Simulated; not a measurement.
# GeCu2Se4Cd, r2SCANh: a self-consistent calculation at fixed positions

Program: an electronic-structure code (development build), plane waves with its own PAW datasets. The cell is strained, with displaced atoms. It was generated, and needn't be a real material.

## Input

Lengths are in Å, energies in eV and positions fractional. Keys for the starting density, mixing and convergence are left out.

```yaml
crystal:
  lattice:
    - [-0.019506, 5.64398, 0.056785]
    - [5.825937, -0.019506, 0.161423]
    - [2.748014, 2.757641, -5.405465]
  atoms:
    - { symbol: Ge, position: [0.496461, 0.467681, 0.035185] }
    - { symbol: Cu, position: [0.255205, 0.753689, 0.494359] }
    - { symbol: Cu, position: [0.764541, 0.253555, 0.479733] }
    - { symbol: Se, position: [0.440103, 0.416019, 0.720864] }
    - { symbol: Se, position: [0.6088, 0.152821, 0.27737] }
    - { symbol: Se, position: [0.86557, 0.843533, 0.726021] }
    - { symbol: Se, position: [0.153235, 0.623204, 0.237371] }
    - { symbol: Cd, position: [0.991779, 0.00573, 0.018342] }
kpoints:
  mp_grid: { grid: [2, 2, 2], shift: [0, 0, 0] }
magnetization:
  spin_polarized: false
scf:
  occupations: { method: fermi_dirac, width: 0.0226 }
hamiltonian:
  pseudopotentials: { kind: paw }
  xc: r2scanh
basis:
  ecutwfc: 500
```

## Result

The hybrid ran on the mesh above. Its free energy and density were then corrected to a 4×4×3 mesh, by adding the change that an r2SCAN run showed between the two meshes.

- Free energy: -47745.0811 eV per cell, -5968.1351 eV per atom (its zero depends on the PAW datasets)
- Valence electrons: 136
- k-points at the start of the run: 8
- Spin: not polarised

Electrons near each atom are the smooth valence density's integral over a sphere (radii in Å: Ge 1.40, Cu 1.40, Se 1.40, Cd 1.40). The spheres may overlap, only waves up to 11 Å⁻¹ are summed, and the values aren't ionic charges.

| Atom | Electrons |
|---|---|
| Ge 1 | 13.22 |
| Cu 2 | 18.60 |
| Cu 3 | 18.83 |
| Se 4 | 15.16 |
| Se 5 | 15.48 |
| Se 6 | 15.13 |
| Se 7 | 15.26 |
| Cd 8 | 18.70 |

Long-wave Fourier components of the smooth valence density, as its integral over the cell times exp(-iG·r), in electrons:

| h k l | d, Å | Re | Im |
|---|---|---|---|
| 0 0 1 | 5.507 | -11.4 | -7.46 |
| 0 1 0 | 5.268 | -0.83 | -0.08 |
| 1 0 0 | 5.064 | -0.32 | 3.16 |
| 0 1 1 | 5.030 | -3.76 | -2.29 |
| 1 0 1 | 4.981 | 1.41 | -2.59 |
| 1 -1 0 | 4.067 | -5.63 | -4.12 |
| 1 1 1 | 4.036 | -3.91 | -4.73 |
| 1 1 0 | 3.341 | 61.7 | 43.4 |
| 1 -1 1 | 3.310 | 53.6 | 43.2 |
| 1 -1 -1 | 3.234 | 48.5 | -43.5 |
| 0 1 -1 | 3.187 | 10.4 | 0.44 |
| 1 1 2 | 3.176 | 51.0 | -44.7 |
| 1 0 -1 | 3.106 | 11.0 | -1.46 |
| 1 0 2 | 3.049 | 4.45 | -2.76 |

This state isn't known to be the ground state.
